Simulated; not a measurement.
# H4Hf2Tl6Ca2, PBE: a self-consistent calculation at fixed positions

Program: an electronic-structure code (development build), plane waves with its own PAW datasets. The cell is a stack of two films. It was generated, and needn't be a real material.

## Input

Lengths are in Å, energies in eV and positions fractional. Keys for the starting density, mixing and convergence are left out.

```yaml
crystal:
  lattice:
    - [3.941606, -1.0e-06, -0.000124]
    - [-0.194179, -3.932063, -0.000591]
    - [-0.000531, 0.002559, 16.84165]
  atoms:
    - { symbol: H, position: [0.647396, 0.688229, 0.061704] }
    - { symbol: H, position: [0.118919, 0.177714, 0.17014] }
    - { symbol: H, position: [0.128833, 0.182596, 0.07431] }
    - { symbol: H, position: [0.581124, 0.653563, 0.170939] }
    - { symbol: Hf, position: [0.633743, 0.142742, 0.02641] }
    - { symbol: Hf, position: [0.171911, 0.613308, 0.121786] }
    - { symbol: Tl, position: [0.77222, 0.003533, 0.498246] }
    - { symbol: Tl, position: [0.794797, 0.972577, 0.903162] }
    - { symbol: Tl, position: [0.254134, 0.478788, 0.518216] }
    - { symbol: Tl, position: [0.249275, 0.498432, 0.902452] }
    - { symbol: Tl, position: [0.774764, 0.482149, 0.329348] }
    - { symbol: Tl, position: [0.807864, 0.444051, 0.693515] }
    - { symbol: Ca, position: [0.263336, 0.019348, 0.330952] }
    - { symbol: Ca, position: [0.329229, 0.007644, 0.700006] }
kpoints:
  mp_grid: { grid: [5, 5, 1], shift: [0.0, 0.0, 0.0] }
magnetization:
  spin_polarized: false
scf:
  occupations: { method: fermi_dirac }
  lower_state_search: "off"
hamiltonian:
  pseudopotentials: { kind: paw }
  xc: pbe
basis:
  ecutwfc: 420
```

## Result

- Free energy: -103796.6264 eV per cell, -7414.0447 eV per atom (its zero depends on the PAW datasets)
- Energy extrapolated to zero smearing: -103796.5056 eV per cell
- Valence electrons: 154
- k-points at the start of the run: 13
- Spin: not polarised

Electrons near each atom are the smooth valence density's integral over a sphere (radii in Å: H 0.66, Hf 1.40, Tl 1.40, Ca 1.40). The spheres may overlap, only waves up to 11 Å⁻¹ are summed, and the values aren't ionic charges.

| Atom | Electrons |
|---|---|
| H 1 | 0.71 |
| H 2 | 0.66 |
| H 3 | 0.72 |
| H 4 | 0.68 |
| Hf 5 | 24.38 |
| Hf 6 | 24.06 |
| Tl 7 | 11.49 |
| Tl 8 | 11.87 |
| Tl 9 | 11.48 |
| Tl 10 | 11.55 |
| Tl 11 | 11.50 |
| Tl 12 | 11.52 |
| Ca 13 | 8.70 |
| Ca 14 | 8.73 |

Long-wave Fourier components of the smooth valence density, as its integral over the cell times exp(-iG·r), in electrons:

| h k l | d, Å | Re | Im |
|---|---|---|---|
| 0 0 1 | 16.842 | 23.7 | -7.13 |
| 0 0 2 | 8.421 | 28.3 | -11.0 |
| 0 0 3 | 5.614 | 12.1 | -14.5 |
| 0 0 4 | 4.210 | -5.27 | -5.18 |
| 1 0 0 | 3.937 | 0.01 | 0.91 |
| 0 1 0 | 3.932 | -6.32 | -7.87 |
| 1 0 -1 | 3.833 | 3.04 | 3.59 |
| 1 0 1 | 3.833 | -14.7 | -3.75 |
| 0 1 -1 | 3.829 | -4.37 | -9.32 |
| 0 1 1 | 3.829 | 9.86 | 6.20 |
| 1 0 -2 | 3.566 | 3.66 | 12.9 |
| 1 0 2 | 3.566 | -23.9 | 8.85 |
| 0 1 -2 | 3.563 | 7.43 | -23.4 |
| 0 1 2 | 3.562 | 18.2 | 1.32 |

This state isn't known to be the ground state.
